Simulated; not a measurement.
# Er6Si2, a composed functional: a self-consistent calculation at fixed positions

Program: an electronic-structure code (development build), plane waves with its own PAW datasets. The cell is a known structure type with other elements put in, at an estimated volume. It was generated, and needn't be a real material.

## Input

Lengths are in Å, energies in eV and positions fractional. Keys for the starting density, mixing and convergence are left out.

```yaml
crystal:
  lattice:
    - [5.08670986, 0.0, 0.0]
    - [-2.54335443, 4.405226, 0.0]
    - [0.0, 0.0, 9.09006047]
  atoms:
    - { symbol: Er, position: [0.0, 0.0, 0.25] }
    - { symbol: Er, position: [0.0, 0.0, 0.75] }
    - { symbol: Er, position: [0.3333, 0.6667, 0.5839] }
    - { symbol: Er, position: [0.6666, 0.3333, 0.0839] }
    - { symbol: Er, position: [0.3333, 0.6667, 0.9161] }
    - { symbol: Er, position: [0.6667, 0.3334, 0.4161] }
    - { symbol: Si, position: [0.3333, 0.6667, 0.25] }
    - { symbol: Si, position: [0.6666, 0.3333, 0.75] }
kpoints:
  mp_grid: { grid: [4, 4, 2], shift: [0.0, 0.0, 0.5] }
magnetization:
  spin_polarized: false
scf:
  occupations: { method: fermi_dirac }
  lower_state_search: "off"
hamiltonian:
  pseudopotentials: { kind: paw }
  xc: { exchange: { pbe: 0.84, b88: 0.16 }, correlation: pbe }
basis:
  ecutwfc: 420
```

## Result

- Free energy: -73822.5270 eV per cell, -9227.8159 eV per atom (its zero depends on the PAW datasets)
- Energy extrapolated to zero smearing: -73821.0036 eV per cell
- Valence electrons: 140
- k-points at the start of the run: 16
- Spin: not polarised

Electrons near each atom are the smooth valence density's integral over a sphere (radii in Å: Er 1.40, Si 1.40). The spheres may overlap, only waves up to 11 Å⁻¹ are summed, and the values aren't ionic charges.

| Atom | Electrons |
|---|---|
| Er 1 | 20.09 |
| Er 2 | 20.09 |
| Er 3 | 20.10 |
| Er 4 | 20.10 |
| Er 5 | 20.10 |
| Er 6 | 20.10 |
| Si 7 | 3.26 |
| Si 8 | 3.26 |

Long-wave Fourier components of the smooth valence density, as its integral over the cell times exp(-iG·r), in electrons:

| h k l | d, Å | Re | Im |
|---|---|---|---|
| 0 0 2 | 4.545 | -5.24 | 0.00 |
| 0 1 0 | 4.405 | -2.26 | 0.01 |
| 1 0 0 | 4.405 | -2.26 | -0.01 |
| 1 -1 0 | 4.405 | -2.27 | -0.01 |
| 0 1 1 | 3.964 | -26.0 | 0.00 |
| 0 1 -1 | 3.964 | 26.0 | -0.01 |
| 1 0 1 | 3.964 | 26.0 | 0.00 |
| 1 0 -1 | 3.964 | -26.0 | -0.01 |
| 1 -1 1 | 3.964 | -26.0 | -0.01 |
| 1 -1 -1 | 3.964 | 26.0 | 0.01 |
| 0 1 2 | 3.163 | -43.5 | 0.00 |
| 0 1 -2 | 3.163 | -43.5 | 0.01 |
| 1 0 2 | 3.163 | -43.5 | 0.01 |
| 1 0 -2 | 3.163 | -43.5 | -0.01 |

This state isn't known to be the ground state.
